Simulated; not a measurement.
# FeCl2, PBEsol with spin-orbit coupling: a self-consistent calculation at fixed positions

Program: an electronic-structure code (development build), plane waves with its own PAW datasets. The cell is strained, with displaced atoms. It was generated, and needn't be a real material.

## Input

Lengths are in Å, energies in eV and positions fractional. Keys for the starting density, mixing and convergence are left out.

```yaml
crystal:
  lattice:
    - [1.70024, 3.143154, 0.029084]
    - [-1.797944, 3.199564, 0.057779]
    - [-0.014296, -2.032333, 5.764357]
  atoms:
    - { symbol: Fe, position: [0.996601, 0.028639, 0.041928], spin: 4, spin_axis: [-0.00234, -0.33251, 0.9431] }
    - { symbol: Cl, position: [0.243369, 0.232454, 0.773038] }
    - { symbol: Cl, position: [0.777287, 0.787741, 0.247283] }
kpoints:
  mp_grid: { grid: [6, 6, 3], shift: [0.0, 0.0, 0.0] }
magnetization:
  noncollinear: true
  spin_orbit: true
scf:
  occupations: { method: fermi_dirac }
hamiltonian:
  pseudopotentials: { kind: paw_fr }
  xc: pbesol
basis:
  ecutwfc: 420
```

## Result

- Free energy: -6572.4365 eV per cell, -2190.8122 eV per atom (its zero depends on the PAW datasets)
- Energy extrapolated to zero smearing: -6572.3891 eV per cell
- Valence electrons: 30
- k-points at the start of the run: 108
- Spin: spinor wavefunctions
- Total spin moment of the cell: about (-0.1, -4.0, 0.5) μB

Electrons near each atom are the smooth valence density's integral over a sphere (radii in Å: Fe 1.40, Cl 1.28). The spheres may overlap, only waves up to 11 Å⁻¹ are summed, and the values aren't ionic charges. The spin moments are the program's own, under a smooth weight round each atom that overlaps its neighbours', so an atom can show some of a neighbour's spin and they needn't add up to the total.

| Atom | Electrons | Spin moment (x, y, z), μB |
|---|---|---|
| Fe 1 | 15.23 | -0.11, -3.30, 0.38 |
| Cl 2 | 6.18 | -0.01, -0.18, 0.02 |
| Cl 3 | 6.30 | -0.01, -0.23, 0.03 |

Long-wave Fourier components of the smooth valence density, as the integral over the cell of the density times exp(-iG·r), in electrons:

| h k l | d, Å | Re | Im |
|---|---|---|---|
| 0 0 1 | 5.791 | 14.7 | -3.71 |
| 1 1 -1 | 3.103 | 8.82 | 1.39 |
| 0 1 0 | 3.069 | 12.5 | -2.12 |
| 1 1 0 | 3.004 | 4.48 | -0.91 |
| 1 0 0 | 2.977 | 11.9 | 0.20 |
| 0 1 -1 | 2.897 | 4.66 | 0.93 |
| 0 0 2 | 2.896 | 3.15 | -4.78 |
| 1 0 -1 | 2.855 | 4.20 | 3.12 |
| 0 1 1 | 2.558 | 14.5 | -5.10 |
| 1 1 -2 | 2.527 | 14.1 | 3.68 |
| 1 0 1 | 2.480 | 14.7 | -3.06 |
| 1 1 1 | 2.374 | 9.72 | -4.15 |
| 0 1 -2 | 2.284 | 7.44 | 3.12 |
| 1 0 -2 | 2.281 | 6.89 | 4.87 |

This state isn't known to be the ground state.
